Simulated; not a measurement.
# TbP4BrBi2, PBE: a self-consistent calculation at fixed positions

Program: an electronic-structure code (development build), plane waves with its own PAW datasets. The cell is a known structure type with other elements put in, then strained and with its atoms displaced. It was generated, and needn't be a real material.

## Input

Lengths are in Å, energies in eV and positions fractional. Keys for the starting density, mixing and convergence are left out.

```yaml
crystal:
  lattice:
    - [4.166779, 0.027681, 0.005205]
    - [0.027681, 4.245633, -0.005908]
    - [0.012284, -0.013942, 10.004475]
  atoms:
    - { symbol: Tb, position: [0.015852, 0.988036, 0.008652] }
    - { symbol: P, position: [0.468287, 0.998579, 0.848004] }
    - { symbol: P, position: [0.001742, 0.505241, 0.841724] }
    - { symbol: P, position: [0.488962, 0.988981, 0.152167] }
    - { symbol: P, position: [0.995987, 0.499659, 0.150699] }
    - { symbol: Br, position: [0.977776, 0.003047, 0.496388] }
    - { symbol: Bi, position: [0.496242, 0.515465, 0.72688] }
    - { symbol: Bi, position: [0.493608, 0.520055, 0.264825] }
kpoints:
  mp_grid: { grid: [4, 4, 2], shift: [0.0, 0.5, 0.0] }
magnetization:
  spin_polarized: false
scf:
  occupations: { method: fermi_dirac }
  lower_state_search: "off"
hamiltonian:
  pseudopotentials: { kind: paw }
  xc: pbe
basis:
  ecutwfc: 420
```

## Result

- Free energy: -40532.8133 eV per cell, -5066.6017 eV per atom (its zero depends on the PAW datasets)
- Energy extrapolated to zero smearing: -40532.4885 eV per cell
- Valence electrons: 76
- k-points at the start of the run: 16
- Spin: not polarised

Electrons near each atom are the smooth valence density's integral over a sphere (radii in Å: Tb 1.40, P 1.39, Br 1.40, Bi 1.40). The spheres may overlap, only waves up to 11 Å⁻¹ are summed, and the values aren't ionic charges.

| Atom | Electrons |
|---|---|
| Tb 1 | 17.51 |
| P 2 | 4.86 |
| P 3 | 4.88 |
| P 4 | 5.04 |
| P 5 | 5.02 |
| Br 6 | 5.99 |
| Bi 7 | 13.19 |
| Bi 8 | 13.23 |

Long-wave Fourier components of the smooth valence density, as its integral over the cell times exp(-iG·r), in electrons:

| h k l | d, Å | Re | Im |
|---|---|---|---|
| 0 0 1 | 10.004 | 18.5 | -1.10 |
| 0 0 2 | 5.002 | -6.44 | -2.76 |
| 0 1 0 | 4.245 | -1.67 | 3.67 |
| 1 0 0 | 4.167 | -1.76 | -2.23 |
| 0 1 -1 | 3.912 | 11.7 | 1.98 |
| 0 1 1 | 3.904 | 12.4 | 0.17 |
| 1 0 1 | 3.850 | 12.0 | -3.00 |
| 1 0 -1 | 3.843 | 11.8 | -1.61 |
| 0 0 3 | 3.335 | 6.46 | -2.13 |
| 0 1 -2 | 3.241 | 31.9 | -0.79 |
| 0 1 2 | 3.232 | 32.2 | -1.30 |
| 1 0 2 | 3.205 | 31.7 | -0.46 |
| 1 0 -2 | 3.197 | 31.2 | 0.28 |
| 1 1 0 | 2.993 | 22.9 | -1.82 |

This state isn't known to be the ground state.
